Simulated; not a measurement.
# Ta2O6Ag2, r2SCAN: a self-consistent calculation at fixed positions

Program: an electronic-structure code (development build), plane waves with its own PAW datasets. The cell is a slab in vacuum. It was generated, and needn't be a real material.

## Input

Lengths are in Å, energies in eV and positions fractional. Keys for the starting density, mixing and convergence are left out.

```yaml
crystal:
  lattice:
    - [5.390199, 0.0, 0.0]
    - [-2.795498, 4.904284, 0.0]
    - [0.0, 0.0, 20.69144974]
  atoms:
    - { symbol: Ta, position: [0.674232, 0.283349, 0.5892023] }
    - { symbol: Ta, position: [0.358632, 0.622595, 0.47895154] }
    - { symbol: O, position: [0.73799, 0.821432, 0.43696423] }
    - { symbol: O, position: [0.212871, 0.787812, 0.4107977] }
    - { symbol: O, position: [0.463373, 0.968911, 0.53278489] }
    - { symbol: O, position: [0.487773, 0.480271, 0.53783754] }
    - { symbol: O, position: [0.986778, 0.441954, 0.51637728] }
    - { symbol: O, position: [0.24911, 0.287979, 0.42579197] }
    - { symbol: Ag, position: [0.023352, 0.970365, 0.53067365] }
    - { symbol: Ag, position: [0.676843, 0.27883, 0.42443709] }
kpoints:
  mp_grid: { grid: [4, 4, 1], shift: [0.5, 0.0, 0.0] }
magnetization:
  spin_polarized: false
scf:
  occupations: { method: fermi_dirac }
  lower_state_search: "off"
hamiltonian:
  pseudopotentials: { kind: paw }
  xc: r2scan
efield:
  axis: 3
  dipole_correction: true
basis:
  ecutwfc: 500
```

## Result

- Free energy: -38499.1201 eV per cell, -3849.9120 eV per atom (its zero depends on the PAW datasets)
- Energy extrapolated to zero smearing: -38498.9513 eV per cell
- Valence electrons: 100
- k-points at the start of the run: 8
- Spin: not polarised

Electrons near each atom are the smooth valence density's integral over a sphere (radii in Å: Ta 1.40, O 0.95, Ag 1.40). The spheres may overlap, only waves up to 11 Å⁻¹ are summed, and the values aren't ionic charges.

| Atom | Electrons |
|---|---|
| Ta 1 | 10.96 |
| Ta 2 | 12.26 |
| O 3 | 5.53 |
| O 4 | 5.44 |
| O 5 | 5.71 |
| O 6 | 5.83 |
| O 7 | 5.74 |
| O 8 | 5.52 |
| Ag 9 | 17.84 |
| Ag 10 | 17.71 |

Long-wave Fourier components of the smooth valence density, as its integral over the cell times exp(-iG·r), in electrons:

| h k l | d, Å | Re | Im |
|---|---|---|---|
| 0 0 1 | 20.691 | -92.0 | -4.96 |
| 0 0 2 | 10.346 | 70.9 | 8.48 |
| 0 0 3 | 6.897 | -42.9 | -9.05 |
| 0 0 4 | 5.173 | 15.8 | 5.70 |
| 0 1 0 | 4.904 | 1.40 | -12.0 |
| 0 1 1 | 4.772 | -1.03 | 11.9 |
| 0 1 -1 | 4.772 | -2.16 | 7.04 |
| 1 -1 0 | 4.764 | -5.56 | -8.49 |
| 1 0 0 | 4.683 | -5.72 | 6.24 |
| 1 -1 1 | 4.643 | 4.67 | 9.41 |
| 1 -1 -1 | 4.643 | 2.29 | 3.60 |
| 1 0 1 | 4.567 | 3.15 | -2.16 |
| 1 0 -1 | 4.567 | 5.69 | -6.90 |
| 0 1 2 | 4.432 | 1.76 | -7.85 |

This state isn't known to be the ground state.
